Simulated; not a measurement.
# Ga4CaBaO8, r2SCAN: a self-consistent calculation at fixed positions

Program: an electronic-structure code (development build), plane waves with its own PAW datasets. The cell is strained, with displaced atoms. It was generated, and needn't be a real material.

## Input

Lengths are in Å, energies in eV and positions fractional. Keys for the starting density, mixing and convergence are left out.

```yaml
crystal:
  lattice:
    - [-0.013379, 0.000139, 5.052283]
    - [4.015587, -4.54397, 2.515319]
    - [4.053626, 4.566073, -2.536715]
  atoms:
    - { symbol: Ga, position: [0.655931, 0.103219, 0.452675] }
    - { symbol: Ga, position: [0.31076, 0.8585, 0.560821] }
    - { symbol: Ga, position: [0.650635, 0.522615, 0.878312] }
    - { symbol: Ga, position: [0.309749, 0.438103, 0.130366] }
    - { symbol: Ca, position: [0.937685, 0.492198, 0.494846] }
    - { symbol: Ba, position: [0.005587, 0.014084, 0.996868] }
    - { symbol: O, position: [0.274582, 0.107451, 0.449519] }
    - { symbol: O, position: [0.961116, 0.875003, 0.53355] }
    - { symbol: O, position: [0.256077, 0.534027, 0.871579] }
    - { symbol: O, position: [0.937127, 0.449764, 0.117141] }
    - { symbol: O, position: [0.442313, 0.641332, 0.325882] }
    - { symbol: O, position: [0.749757, 0.328333, 0.666431] }
    - { symbol: O, position: [0.564649, 0.211184, 0.181965] }
    - { symbol: O, position: [0.581451, 0.823814, 0.825693] }
kpoints:
  mp_grid: { grid: [4, 3, 3], shift: [0.5, 0.5, 0.5] }
magnetization:
  spin_polarized: false
scf:
  occupations: { method: fermi_dirac }
  lower_state_search: "off"
hamiltonian:
  pseudopotentials: { kind: paw }
  xc: r2scan
basis:
  ecutwfc: 500
```

## Result

- Free energy: -27506.7984 eV per cell, -1964.7713 eV per atom (its zero depends on the PAW datasets)
- Energy extrapolated to zero smearing: -27506.7984 eV per cell
- Valence electrons: 120
- k-points at the start of the run: 18
- Spin: not polarised

Electrons near each atom are the smooth valence density's integral over a sphere (radii in Å: Ga 1.40, Ca 1.40, Ba 1.40, O 0.95). The spheres may overlap, only waves up to 11 Å⁻¹ are summed, and the values aren't ionic charges.

| Atom | Electrons |
|---|---|
| Ga 1 | 13.51 |
| Ga 2 | 13.88 |
| Ga 3 | 13.69 |
| Ga 4 | 14.71 |
| Ca 5 | 8.54 |
| Ba 6 | 7.37 |
| O 7 | 5.75 |
| O 8 | 5.98 |
| O 9 | 5.75 |
| O 10 | 5.90 |
| O 11 | 5.82 |
| O 12 | 5.86 |
| O 13 | 5.97 |
| O 14 | 5.77 |

Long-wave Fourier components of the smooth valence density, as the integral over the cell of the density times exp(-iG·r), in electrons:

| h k l | d, Å | Re | Im |
|---|---|---|---|
| 0 0 1 | 6.057 | -9.75 | -0.20 |
| 0 1 0 | 6.024 | -11.5 | -2.92 |
| 0 1 -1 | 4.555 | -12.2 | -5.00 |
| 1 0 0 | 4.418 | -12.9 | 1.15 |
| 1 1 -1 | 4.418 | -16.5 | -1.54 |
| 1 0 -1 | 4.292 | 8.62 | -2.34 |
| 1 1 0 | 4.272 | 11.3 | -1.59 |
| 0 1 1 | 4.035 | -39.2 | -2.50 |
| 1 1 -2 | 3.128 | -9.76 | 0.35 |
| 1 0 1 | 3.121 | -11.0 | 0.63 |
| 1 -1 0 | 3.119 | -10.9 | -0.60 |
| 1 2 -1 | 3.111 | -11.1 | -3.54 |
| 0 0 2 | 3.028 | 20.3 | 0.20 |
| 0 2 0 | 3.012 | 23.2 | 5.65 |

This state isn't known to be the ground state.
